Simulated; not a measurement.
# H6Li2Eu2, PBE: a self-consistent calculation at fixed positions

Program: an electronic-structure code (development build), plane waves with its own PAW datasets. The cell is a crystal's, with a point defect. It was generated, and needn't be a real material.

## Input

Lengths are in Å, energies in eV and positions fractional. Keys for the starting density, mixing and convergence are left out.

```yaml
crystal:
  lattice:
    - [7.283867, -0.039331, 0.056188]
    - [-0.019665, 3.616776, 0.012264]
    - [0.028094, 0.012264, 3.742436]
  atoms:
    - { symbol: H, position: [0.248523, 0.988071, 0.993052] }
    - { symbol: H, position: [0.746313, 0.015407, 0.996186] }
    - { symbol: H, position: [0.006761, 0.491606, 0.010519] }
    - { symbol: H, position: [0.499584, 0.518641, 0.01958] }
    - { symbol: H, position: [0.000728, 0.98966, 0.500285] }
    - { symbol: H, position: [0.497843, 0.989075, 0.496696] }
    - { symbol: Li, position: [0.987908, 0.009891, 0.000327] }
    - { symbol: Eu, position: [0.504502, 0.996981, 0.995539] }
    - { symbol: Li, position: [0.249689, 0.502688, 0.515597] }
    - { symbol: Eu, position: [0.745512, 0.491199, 0.506584] }
kpoints:
  mp_grid: { grid: [3, 5, 5], shift: [0.0, 0.5, 0.5] }
magnetization:
  spin_polarized: false
scf:
  occupations: { method: fermi_dirac }
  lower_state_search: "off"
hamiltonian:
  pseudopotentials: { kind: paw }
  xc: pbe
basis:
  ecutwfc: 420
```

## Result

- Free energy: -18024.0495 eV per cell, -1802.4049 eV per atom (its zero depends on the PAW datasets)
- Energy extrapolated to zero smearing: -18023.4184 eV per cell
- Valence electrons: 46
- k-points at the start of the run: 38
- Spin: not polarised

Electrons near each atom are the smooth valence density's integral over a sphere (radii in Å: H 0.66, Li 1.40, Eu 1.40). The spheres may overlap, only waves up to 11 Å⁻¹ are summed, and the values aren't ionic charges.

| Atom | Electrons |
|---|---|
| H 1 | 0.70 |
| H 2 | 0.74 |
| H 3 | 0.63 |
| H 4 | 0.81 |
| H 5 | 0.62 |
| H 6 | 0.77 |
| Li 7 | 3.23 |
| Eu 8 | 15.52 |
| Li 9 | 2.45 |
| Eu 10 | 14.83 |

Long-wave Fourier components of the smooth valence density, as its integral over the cell times exp(-iG·r), in electrons:

| h k l | d, Å | Re | Im |
|---|---|---|---|
| 1 0 0 | 7.283 | -12.9 | 13.0 |
| 0 0 1 | 3.742 | 1.87 | 0.88 |
| 2 0 0 | 3.642 | 1.86 | -1.15 |
| 0 1 0 | 3.617 | 1.82 | -0.36 |
| 1 0 1 | 3.349 | -8.44 | -8.44 |
| 1 0 -1 | 3.308 | -7.88 | -7.86 |
| 1 -1 0 | 3.253 | -8.76 | -7.48 |
| 1 1 0 | 3.225 | -7.19 | -8.30 |
| 2 0 1 | 2.630 | 18.9 | -0.35 |
| 0 1 1 | 2.609 | 18.8 | 0.31 |
| 0 1 -1 | 2.592 | 18.6 | 0.52 |
| 2 0 -1 | 2.590 | 18.5 | 0.61 |
| 2 -1 0 | 2.580 | 18.5 | -0.36 |
| 2 1 0 | 2.552 | 18.3 | 0.88 |

This state isn't known to be the ground state.
